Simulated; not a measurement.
# O4Ag2Ni2, r2SCAN: a self-consistent calculation at fixed positions

Program: an electronic-structure code (development build), plane waves with its own PAW datasets. The cell is a known structure type with other elements put in, at an estimated volume. It was generated, and needn't be a real material.

## Input

Lengths are in Å, energies in eV and positions fractional. Keys for the starting density, mixing and convergence are left out.

```yaml
crystal:
  lattice:
    - [1.77866762, 2.75480483, -5.47840099]
    - [2.97940198, -1.37740241, 0.0]
    - [-1.77866762, 2.75480483, 5.47840099]
  atoms:
    - { symbol: O, position: [0.22335, 0.2914, 0.92235] }
    - { symbol: O, position: [0.72335, 0.2914, 0.42235] }
    - { symbol: O, position: [0.27665, 0.7086, 0.57765] }
    - { symbol: O, position: [0.77665, 0.7086, 0.07765] }
    - { symbol: Ag, position: [0.0, 0.0, 0.0] }
    - { symbol: Ag, position: [0.5, 0.0, 0.5] }
    - { symbol: Ni, position: [0.0, 0.0, 0.5] }
    - { symbol: Ni, position: [0.5, 0.0, 0.0] }
kpoints:
  mp_grid: { grid: [4, 6, 4], shift: [0.0, 0.0, 0.5] }
magnetization:
  spin_polarized: true
scf:
  occupations: { method: fermi_dirac }
hamiltonian:
  pseudopotentials: { kind: paw }
  xc: r2scan
basis:
  ecutwfc: 500
```

## Result

- Free energy: -29167.3831 eV per cell, -3645.9229 eV per atom (its zero depends on the PAW datasets)
- Energy extrapolated to zero smearing: -29167.3224 eV per cell
- Valence electrons: 98
- k-points at the start of the run: 48
- Spin: collinear
- Total spin moment of the cell: about 1.4 μB

Electrons near each atom are the smooth valence density's integral over a sphere (radii in Å: O 0.95, Ag 1.40, Ni 1.38). The spheres may overlap, only waves up to 11 Å⁻¹ are summed, and the values aren't ionic charges. The spin moments are the program's own, from other spheres that don't overlap.

| Atom | Electrons | Spin moment, μB |
|---|---|---|
| O 1 | 5.69 | 0.07 |
| O 2 | 5.69 | 0.07 |
| O 3 | 5.69 | 0.07 |
| O 4 | 5.69 | 0.07 |
| Ag 5 | 18.07 | 0.03 |
| Ag 6 | 18.07 | 0.03 |
| Ni 7 | 18.73 | 0.52 |
| Ni 8 | 18.73 | 0.52 |

Long-wave Fourier components of the smooth valence density, as the integral over the cell of the density times exp(-iG·r), in electrons:

| h k l | d, Å | Re | Im |
|---|---|---|---|
| 1 0 -1 | 5.478 | -6.31 | 0.00 |
| 1 1 -1 | 2.910 | -16.2 | 0.00 |
| 0 1 0 | 2.834 | 45.9 | 0.00 |
| 2 0 -2 | 2.739 | 36.0 | 0.00 |
| 1 0 1 | 2.478 | 6.51 | 0.00 |
| 1 -1 1 | 2.478 | 6.51 | 0.00 |
| 2 0 0 | 2.381 | 30.5 | 0.00 |
| 0 1 -2 | 2.381 | 30.5 | 0.00 |
| 2 1 -2 | 2.369 | 55.9 | 0.00 |
| 1 -1 -1 | 2.249 | 10.5 | 0.00 |
| 0 0 2 | 2.151 | 48.1 | 0.00 |
| 2 -1 0 | 2.151 | 48.1 | 0.00 |
| 3 0 -1 | 1.975 | -4.32 | 0.00 |
| 1 1 -3 | 1.975 | -4.32 | 0.00 |

This state isn't known to be the ground state.
